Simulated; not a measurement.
# SiRh2, HSE06: a self-consistent calculation at fixed positions

Program: an electronic-structure code (development build), plane waves with its own PAW datasets. The cell is a known structure type with other elements put in, then strained and with its atoms displaced. It was generated, and needn't be a real material.

## Input

Lengths are in Å, energies in eV and positions fractional. Keys for the starting density, mixing and convergence are left out.

```yaml
crystal:
  lattice:
    - [-0.015864, 3.017186, 3.116212]
    - [2.961518, 0.099023, 3.001325]
    - [3.152025, 3.092806, -0.091483]
  atoms:
    - { symbol: Si, position: [0.005135, 0.040103, 0.967724] }
    - { symbol: Rh, position: [0.323989, 0.243819, 0.285507] }
    - { symbol: Rh, position: [0.744139, 0.737014, 0.755153] }
kpoints:
  mp_grid: { grid: [3, 3, 3], shift: [0, 0, 0] }
magnetization:
  spin_polarized: false
scf:
  occupations: { method: fermi_dirac, width: 0.014 }
hamiltonian:
  pseudopotentials: { kind: paw }
  xc: hse06
basis:
  ecutwfc: 420
```

## Result

The hybrid ran on the mesh above. Its free energy and density were then corrected to a 5×5×5 mesh, by adding the change that a PBE run showed between the two meshes.

- Free energy: -13445.9093 eV per cell, -4481.9698 eV per atom (its zero depends on the PAW datasets)
- Valence electrons: 38
- k-points at the start of the run: 14
- Spin: not polarised

Electrons near each atom are the smooth valence density's integral over a sphere (radii in Å: Si 1.40, Rh 1.40). The spheres may overlap, only waves up to 11 Å⁻¹ are summed, and the values aren't ionic charges.

| Atom | Electrons |
|---|---|
| Si 1 | 3.36 |
| Rh 2 | 16.10 |
| Rh 3 | 16.14 |

Long-wave Fourier components of the smooth valence density, as its integral over the cell times exp(-iG·r), in electrons:

| h k l | d, Å | Re | Im |
|---|---|---|---|
| 0 0 1 | 3.666 | -0.77 | 0.62 |
| 1 0 0 | 3.545 | -4.43 | 1.25 |
| 1 1 1 | 3.527 | 9.82 | -2.54 |
| 0 1 0 | 3.374 | 0.70 | -0.38 |
| 1 1 0 | 3.099 | -19.8 | 2.89 |
| 0 1 1 | 3.056 | -20.4 | 1.37 |
| 1 0 1 | 3.002 | -17.9 | 7.00 |
| 1 0 -1 | 2.253 | 15.7 | -1.39 |
| 1 1 2 | 2.206 | 12.8 | -5.44 |
| 2 1 1 | 2.168 | 10.9 | -5.81 |
| 0 1 -1 | 2.145 | 14.6 | 2.71 |
| 1 2 1 | 2.106 | 13.1 | -2.96 |
| 1 -1 0 | 2.082 | 13.3 | -3.72 |
| 0 1 2 | 1.906 | 2.46 | -0.53 |

This state isn't known to be the ground state.
